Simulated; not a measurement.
# Eu4Pt8, PBE: a self-consistent calculation at fixed positions

Program: an electronic-structure code (development build), plane waves with its own PAW datasets. The cell matches entry 1524316 of the Crystallography Open Database, at 0.966 times its volume per atom.

## Input

Lengths are in Å, energies in eV and positions fractional. Keys for the starting density, mixing and convergence are left out.

```yaml
crystal:
  lattice:
    - [3.82113142, 3.82113142, 7.64226284]
    - [-3.82113142, 3.82113142, 0.0]
    - [3.82113142, 3.82113142, 0.0]
  atoms:
    - { symbol: Eu, position: [0.0, 0.0, 0.0] }
    - { symbol: Eu, position: [0.5, 0.5, 0.0] }
    - { symbol: Eu, position: [0.25, 0.0, 0.25] }
    - { symbol: Eu, position: [0.75, 0.5, 0.25] }
    - { symbol: Pt, position: [0.125, 0.5, 0.625] }
    - { symbol: Pt, position: [0.625, 0.0, 0.625] }
    - { symbol: Pt, position: [0.375, 0.75, 0.625] }
    - { symbol: Pt, position: [0.875, 0.25, 0.625] }
    - { symbol: Pt, position: [0.125, 0.5, 0.125] }
    - { symbol: Pt, position: [0.625, 0.0, 0.125] }
    - { symbol: Pt, position: [0.375, 0.25, 0.625] }
    - { symbol: Pt, position: [0.875, 0.75, 0.625] }
kpoints:
  mp_grid: { grid: [3, 4, 4], shift: [0.5, 0.5, 0.5] }
magnetization:
  spin_polarized: true
scf:
  occupations: { method: fermi_dirac }
hamiltonian:
  pseudopotentials: { kind: paw }
  xc: pbe
basis:
  ecutwfc: 420
```

## Result

- Free energy: -135261.6414 eV per cell, -11271.8034 eV per atom (its zero depends on the PAW datasets)
- Energy extrapolated to zero smearing: -135261.3599 eV per cell
- Valence electrons: 212
- k-points at the start of the run: 12
- Spin: collinear

Electrons near each atom are the smooth valence density's integral over a sphere (radii in Å: Eu 1.40, Pt 1.40). The spheres may overlap, only waves up to 11 Å⁻¹ are summed, and the values aren't ionic charges. The spin moments are the program's own, from other spheres that don't overlap.

| Atom | Electrons | Spin moment, μB |
|---|---|---|
| Eu 1 | 14.91 | 6.67 |
| Eu 2 | 14.91 | 6.67 |
| Eu 3 | 14.91 | 6.67 |
| Eu 4 | 14.91 | 6.67 |
| Pt 5 | 17.15 | -0.05 |
| Pt 6 | 17.15 | -0.05 |
| Pt 7 | 17.15 | -0.05 |
| Pt 8 | 17.15 | -0.05 |
| Pt 9 | 17.15 | -0.05 |
| Pt 10 | 17.15 | -0.05 |
| Pt 11 | 17.15 | -0.05 |
| Pt 12 | 17.15 | -0.05 |

Long-wave Fourier components of the smooth valence density, as its integral over the cell times exp(-iG·r), in electrons:

| h k l | d, Å | Re | Im |
|---|---|---|---|
| 0 0 1 | 4.412 | -14.6 | 14.6 |
| 1 1 0 | 4.412 | -14.6 | 14.6 |
| 1 -1 0 | 4.412 | -14.6 | 14.6 |
| 2 0 1 | 4.412 | -14.6 | -14.6 |
| 0 2 0 | 2.702 | 34.8 | 0.00 |
| 1 1 -1 | 2.702 | 34.8 | 0.00 |
| 1 -1 -1 | 2.702 | 34.8 | 0.00 |
| 2 0 2 | 2.702 | 34.8 | 0.00 |
| 3 1 1 | 2.702 | 34.8 | 0.00 |
| 3 -1 1 | 2.702 | 34.8 | 0.00 |
| 0 2 1 | 2.304 | 37.3 | -37.3 |
| 0 2 -1 | 2.304 | 37.3 | 37.3 |
| 1 1 2 | 2.304 | 37.3 | 37.3 |
| 1 -1 2 | 2.304 | 37.3 | 37.3 |

This state isn't known to be the ground state.
